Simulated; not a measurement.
# Sc2Si2O8, r2SCAN: a self-consistent calculation at fixed positions

Program: an electronic-structure code (development build), plane waves with its own PAW datasets. The cell is a known structure type with other elements put in, then strained and with its atoms displaced. It was generated, and needn't be a real material.

## Input

Lengths are in Å, energies in eV and positions fractional. Keys for the starting density, mixing and convergence are left out.

```yaml
crystal:
  lattice:
    - [-3.447979, 3.431001, 3.054951]
    - [3.410923, -3.355497, 2.929237]
    - [3.484775, 3.392294, -2.970624]
  atoms:
    - { symbol: Sc, position: [0.958386, 0.019775, 0.997417] }
    - { symbol: Sc, position: [0.767055, 0.247237, 0.51252] }
    - { symbol: Si, position: [0.459543, 0.526969, 0.005934] }
    - { symbol: Si, position: [0.273969, 0.762678, 0.512277] }
    - { symbol: O, position: [0.47193, 0.312946, 0.158951] }
    - { symbol: O, position: [0.102772, 0.406411, 0.276369] }
    - { symbol: O, position: [0.179198, 0.391948, 0.823105] }
    - { symbol: O, position: [0.075542, 0.780172, 0.668232] }
    - { symbol: O, position: [0.241434, 0.89802, 0.307245] }
    - { symbol: O, position: [0.678704, 0.473042, 0.857887] }
    - { symbol: O, position: [0.621975, 0.924531, 0.67224] }
    - { symbol: O, position: [0.658295, 0.876663, 0.145245] }
kpoints:
  mp_grid: { grid: [4, 4, 4], shift: [0.5, 0.0, 0.5] }
magnetization:
  spin_polarized: false
scf:
  occupations: { method: fermi_dirac }
  lower_state_search: "off"
hamiltonian:
  pseudopotentials: { kind: paw }
  xc: r2scan
basis:
  ecutwfc: 500
```

## Result

- Free energy: -10117.3725 eV per cell, -843.1144 eV per atom (its zero depends on the PAW datasets)
- Energy extrapolated to zero smearing: -10117.2313 eV per cell
- Valence electrons: 78
- k-points at the start of the run: 32
- Spin: not polarised

Electrons near each atom are the smooth valence density's integral over a sphere (radii in Å: Sc 1.40, Si 1.40, O 0.95). The spheres may overlap, only waves up to 11 Å⁻¹ are summed, and the values aren't ionic charges.

| Atom | Electrons |
|---|---|
| Sc 1 | 9.86 |
| Sc 2 | 9.38 |
| Si 3 | 8.47 |
| Si 4 | 7.33 |
| O 5 | 5.68 |
| O 6 | 5.79 |
| O 7 | 6.11 |
| O 8 | 5.72 |
| O 9 | 5.79 |
| O 10 | 5.59 |
| O 11 | 5.93 |
| O 12 | 5.92 |

Long-wave Fourier components of the smooth valence density, as its integral over the cell times exp(-iG·r), in electrons:

| h k l | d, Å | Re | Im |
|---|---|---|---|
| 0 0 1 | 4.876 | 4.19 | 0.20 |
| 1 -1 0 | 4.823 | -2.04 | 6.61 |
| 1 0 0 | 4.555 | 3.72 | 3.76 |
| 1 0 -1 | 4.547 | 5.36 | -2.93 |
| 0 1 0 | 4.491 | 4.31 | -4.18 |
| 0 1 -1 | 4.443 | 1.82 | 2.01 |
| 1 -1 -1 | 3.447 | 21.2 | 2.94 |
| 1 -1 1 | 3.411 | 21.6 | 3.02 |
| 1 1 -1 | 2.991 | -0.22 | 0.15 |
| 2 -1 -1 | 2.752 | -2.45 | 2.95 |
| 1 0 1 | 2.751 | -5.70 | 2.88 |
| 0 1 1 | 2.746 | -3.80 | -3.84 |
| 1 0 -2 | 2.745 | -4.16 | 5.71 |
| 2 -1 0 | 2.744 | -3.74 | 2.55 |

This state isn't known to be the ground state.
